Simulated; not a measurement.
# Pr2Se6Yb2, r2SCAN: a self-consistent calculation at fixed positions

Program: an electronic-structure code (development build), plane waves with its own PAW datasets. The cell is disordered. It was generated, and needn't be a real material.

## Input

Lengths are in Å, energies in eV and positions fractional. Keys for the starting density, mixing and convergence are left out.

```yaml
crystal:
  lattice:
    - [6.3505, -0.170384, 0.114246]
    - [-0.267677, 7.157129, 1.533985]
    - [-0.316939, 0.431841, 6.129426]
  atoms:
    - { symbol: Pr, position: [0.857005, 0.722638, 0.366472] }
    - { symbol: Pr, position: [0.358118, 0.693784, 0.166402] }
    - { symbol: Se, position: [0.146401, 0.424362, 0.917589] }
    - { symbol: Se, position: [0.679251, 0.94744, 0.829121] }
    - { symbol: Se, position: [0.810125, 0.294743, 0.768835] }
    - { symbol: Se, position: [0.431081, 0.190782, 0.907555] }
    - { symbol: Yb, position: [0.589672, 0.244699, 0.350363] }
    - { symbol: Yb, position: [0.132522, 0.970362, 0.683043] }
    - { symbol: Se, position: [0.786704, 0.60411, 0.886546] }
    - { symbol: Se, position: [0.062667, 0.349009, 0.38193] }
kpoints:
  mp_grid: { grid: [3, 3, 3], shift: [0.0, 0.5, 0.5] }
magnetization:
  spin_polarized: false
scf:
  occupations: { method: gaussian, width: 0.2541 }
  lower_state_search: standard
hamiltonian:
  pseudopotentials: { kind: paw }
  xc: r2scan
basis:
  ecutwfc: 500
```

## Result

- Free energy: -74379.2813 eV per cell, -7437.9281 eV per atom (its zero depends on the PAW datasets)
- Energy extrapolated to zero smearing: -74378.8727 eV per cell
- Valence electrons: 170
- k-points at the start of the run: 14
- Spin: not polarised

Electrons near each atom are the smooth valence density's integral over a sphere (radii in Å: Pr 1.40, Se 1.40, Yb 1.40). The spheres may overlap, only waves up to 11 Å⁻¹ are summed, and the values aren't ionic charges.

| Atom | Electrons |
|---|---|
| Pr 1 | 10.42 |
| Pr 2 | 10.44 |
| Se 3 | 15.04 |
| Se 4 | 15.17 |
| Se 5 | 15.16 |
| Se 6 | 15.11 |
| Yb 7 | 21.98 |
| Yb 8 | 22.01 |
| Se 9 | 15.10 |
| Se 10 | 15.07 |

Long-wave Fourier components of the smooth valence density, as its integral over the cell times exp(-iG·r), in electrons:

| h k l | d, Å | Re | Im |
|---|---|---|---|
| 0 1 0 | 7.024 | -1.60 | -30.0 |
| 1 0 0 | 6.341 | 7.69 | 13.0 |
| 0 0 1 | 5.907 | 10.3 | 27.4 |
| 0 1 1 | 5.304 | -11.4 | 32.5 |
| 1 -1 0 | 4.832 | -13.4 | -17.4 |
| 1 1 0 | 4.592 | -15.7 | 7.24 |
| 1 0 -1 | 4.366 | -8.33 | -18.0 |
| 1 0 1 | 4.280 | -18.6 | 15.8 |
| 1 -1 -1 | 4.186 | -8.65 | 3.56 |
| 0 1 -1 | 4.006 | -10.4 | -14.9 |
| 1 1 1 | 3.960 | -6.82 | 2.89 |
| 0 2 0 | 3.512 | -16.0 | 13.6 |
| 0 2 1 | 3.472 | 2.28 | 26.2 |
| 1 -1 1 | 3.411 | 6.99 | 18.0 |

This state isn't known to be the ground state.
